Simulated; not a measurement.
# Y4C4, a composed functional: a self-consistent calculation at fixed positions

Program: an electronic-structure code (development build), plane waves with its own PAW datasets. The cell is disordered. It was generated, and needn't be a real material.

## Input

Lengths are in Å, energies in eV and positions fractional. Keys for the starting density, mixing and convergence are left out.

```yaml
crystal:
  lattice:
    - [3.736304, 0.274447, 0.799297]
    - [0.251507, 6.048301, -0.325162]
    - [0.1889, 0.591334, 5.627197]
  atoms:
    - { symbol: "Y", position: [0.226367, 0.089787, 0.292975] }
    - { symbol: "Y", position: [0.569978, 0.262992, 0.658484] }
    - { symbol: "Y", position: [0.840853, 0.525226, 0.197116] }
    - { symbol: "Y", position: [0.118747, 0.873604, 0.781736] }
    - { symbol: C, position: [0.653579, 0.644442, 0.778239] }
    - { symbol: C, position: [0.289571, 0.71554, 0.242177] }
    - { symbol: C, position: [0.426771, 0.38236, 0.043334] }
    - { symbol: C, position: [0.549178, 0.843376, 0.004812] }
kpoints:
  mp_grid: { grid: [5, 3, 4], shift: [0.5, 0.0, 0.0] }
magnetization:
  spin_polarized: false
scf:
  occupations: { method: fermi_dirac }
  lower_state_search: "off"
hamiltonian:
  pseudopotentials: { kind: paw }
  xc: { exchange: { slater: 0.79, rpbe: 0.21 }, correlation: lda }
basis:
  ecutwfc: 420
```

## Result

- Free energy: -16087.6459 eV per cell, -2010.9557 eV per atom (its zero depends on the PAW datasets)
- Energy extrapolated to zero smearing: -16087.5651 eV per cell
- Valence electrons: 60
- k-points at the start of the run: 31
- Spin: not polarised

Electrons near each atom are the smooth valence density's integral over a sphere (radii in Å: Y 1.40, C 1.06). The spheres may overlap, only waves up to 11 Å⁻¹ are summed, and the values aren't ionic charges.

| Atom | Electrons |
|---|---|
| Y 1 | 9.38 |
| Y 2 | 9.22 |
| Y 3 | 9.45 |
| Y 4 | 9.37 |
| C 5 | 3.60 |
| C 6 | 3.80 |
| C 7 | 3.69 |
| C 8 | 3.98 |

Long-wave Fourier components of the smooth valence density, as its integral over the cell times exp(-iG·r), in electrons:

| h k l | d, Å | Re | Im |
|---|---|---|---|
| 0 1 0 | 6.029 | 0.61 | 0.93 |
| 0 0 1 | 5.483 | 5.12 | -1.88 |
| 0 1 1 | 4.115 | -5.01 | 11.9 |
| 0 1 -1 | 4.000 | -1.95 | 2.58 |
| 1 0 0 | 3.696 | -4.09 | -3.49 |
| 1 0 1 | 3.484 | -4.66 | -3.31 |
| 1 1 0 | 3.287 | 3.11 | -5.97 |
| 1 1 1 | 3.161 | -12.5 | 8.04 |
| 1 -1 0 | 3.031 | 1.46 | -16.9 |
| 0 2 0 | 3.014 | -1.54 | 1.05 |
| 1 -1 1 | 2.889 | 2.99 | 3.61 |
| 1 0 -1 | 2.768 | 2.81 | 4.18 |
| 0 0 2 | 2.741 | -14.4 | -3.77 |
| 0 2 1 | 2.674 | -6.13 | -3.61 |

This state isn't known to be the ground state.
